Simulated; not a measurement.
# Dy2Te4, revPBE: a self-consistent calculation at fixed positions

Program: an electronic-structure code (development build), plane waves with its own PAW datasets. The cell is a known structure type with other elements put in, at an estimated volume. It was generated, and needn't be a real material.

## Input

Lengths are in Å, energies in eV and positions fractional. Keys for the starting density, mixing and convergence are left out.

```yaml
crystal:
  lattice:
    - [0.0, 4.58940997, 4.58940997]
    - [4.58940997, 0.0, 4.58940997]
    - [4.58940997, 4.58940997, 0.0]
  atoms:
    - { symbol: Dy, position: [0.0, 0.0, 0.0] }
    - { symbol: Dy, position: [0.25, 0.25, 0.25] }
    - { symbol: Te, position: [0.625, 0.625, 0.625] }
    - { symbol: Te, position: [0.125, 0.625, 0.625] }
    - { symbol: Te, position: [0.625, 0.625, 0.125] }
    - { symbol: Te, position: [0.625, 0.125, 0.625] }
kpoints:
  mp_grid: { grid: [4, 4, 4], shift: [0.0, 0.0, 0.0] }
magnetization:
  spin_polarized: false
scf:
  occupations: { method: fermi_dirac }
  lower_state_search: "off"
hamiltonian:
  pseudopotentials: { kind: paw }
  xc: revpbe
basis:
  ecutwfc: 420
```

## Result

- Free energy: -49166.3145 eV per cell, -8194.3858 eV per atom (its zero depends on the PAW datasets)
- Energy extrapolated to zero smearing: -49165.4794 eV per cell
- Valence electrons: 104
- k-points at the start of the run: 8
- Spin: not polarised

Electrons near each atom are the smooth valence density's integral over a sphere (radii in Å: Dy 1.40, Te 1.40). The spheres may overlap, only waves up to 11 Å⁻¹ are summed, and the values aren't ionic charges.

| Atom | Electrons |
|---|---|
| Dy 1 | 17.77 |
| Dy 2 | 17.77 |
| Te 3 | 14.04 |
| Te 4 | 14.04 |
| Te 5 | 14.04 |
| Te 6 | 14.04 |

Long-wave Fourier components of the smooth valence density, as its integral over the cell times exp(-iG·r), in electrons:

| h k l | d, Å | Re | Im |
|---|---|---|---|
| 0 0 1 | 5.299 | -1.97 | 1.97 |
| 0 1 0 | 5.299 | -1.97 | 1.97 |
| 1 0 0 | 5.299 | -1.97 | 1.97 |
| 1 1 1 | 5.299 | -1.97 | -1.97 |
| 1 2 1 | 3.245 | 26.6 | 0.00 |
| 2 1 1 | 3.245 | 26.6 | 0.00 |
| 0 1 -1 | 3.245 | 26.6 | 0.00 |
| 1 0 -1 | 3.245 | 26.6 | 0.00 |
| 1 1 2 | 3.245 | 26.6 | 0.00 |
| 1 -1 0 | 3.245 | 26.6 | 0.00 |
| 0 1 2 | 2.768 | 24.4 | 24.4 |
| 0 2 1 | 2.768 | 24.4 | 24.4 |
| 1 0 2 | 2.768 | 24.4 | 24.4 |
| 1 1 -1 | 2.768 | 24.4 | -24.4 |

This state isn't known to be the ground state.
